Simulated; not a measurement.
# Se4CrNb2, r2SCAN: a self-consistent calculation at fixed positions

Program: an electronic-structure code (development build), plane waves with its own PAW datasets. The cell is strained, with displaced atoms. It was generated, and needn't be a real material.

## Input

Lengths are in Å, energies in eV and positions fractional. Keys for the starting density, mixing and convergence are left out.

```yaml
crystal:
  lattice:
    - [0.157898, 3.520679, -0.003294]
    - [3.865327, -1.585268, 5.391567]
    - [2.991683, 0.143128, -5.370992]
  atoms:
    - { symbol: Se, position: [0.667461, 0.278815, 0.971907] }
    - { symbol: Se, position: [0.396678, 0.735292, 0.049069] }
    - { symbol: Cr, position: [0.005351, 0.036028, 0.018181] }
    - { symbol: Se, position: [0.892896, 0.793881, 0.511314] }
    - { symbol: Se, position: [0.072209, 0.211923, 0.465446] }
    - { symbol: Nb, position: [0.252414, 0.525683, 0.331904] }
    - { symbol: Nb, position: [0.778579, 0.516373, 0.6929] }
kpoints:
  mp_grid: { grid: [5, 3, 3], shift: [0.0, 0.5, 0.0] }
magnetization:
  spin_polarized: false
scf:
  occupations: { method: methfessel_paxton, width: 0.05 }
  lower_state_search: "off"
hamiltonian:
  pseudopotentials: { kind: paw }
  xc: r2scan
basis:
  ecutwfc: 500
```

## Result

- Free energy: -34425.6336 eV per cell, -4917.9477 eV per atom (its zero depends on the PAW datasets)
- Energy extrapolated to zero smearing: -34425.6335 eV per cell
- Valence electrons: 104
- k-points at the start of the run: 23
- Spin: not polarised

Electrons near each atom are the smooth valence density's integral over a sphere (radii in Å: Se 1.40, Cr 1.40, Nb 1.40). The spheres may overlap, only waves up to 11 Å⁻¹ are summed, and the values aren't ionic charges.

| Atom | Electrons |
|---|---|
| Se 1 | 15.26 |
| Se 2 | 15.22 |
| Cr 3 | 13.25 |
| Se 4 | 15.46 |
| Se 5 | 15.35 |
| Nb 6 | 11.67 |
| Nb 7 | 11.51 |

Long-wave Fourier components of the smooth valence density, as the integral over the cell of the density times exp(-iG·r), in electrons:

| h k l | d, Å | Re | Im |
|---|---|---|---|
| 0 1 0 | 6.055 | -5.91 | 0.08 |
| 0 0 1 | 5.575 | 2.67 | -4.56 |
| 0 1 -1 | 5.379 | 6.83 | -1.75 |
| 1 0 0 | 3.444 | 16.0 | 4.83 |
| 0 1 1 | 3.443 | 9.73 | -5.65 |
| 0 2 -1 | 3.306 | 5.17 | -4.17 |
| 1 -1 0 | 3.303 | 9.82 | 6.43 |
| 1 -1 1 | 3.104 | -0.63 | -0.33 |
| 0 1 -2 | 3.069 | 5.05 | -0.72 |
| 0 2 0 | 3.027 | -18.5 | -5.24 |
| 1 0 -1 | 2.993 | -5.45 | 1.34 |
| 1 0 1 | 2.871 | -38.8 | 1.86 |
| 0 0 2 | 2.787 | 38.7 | -0.32 |
| 1 1 0 | 2.757 | 18.4 | -6.90 |

This state isn't known to be the ground state. Spin polarisation was switched off, and a magnetic state may lie much lower.
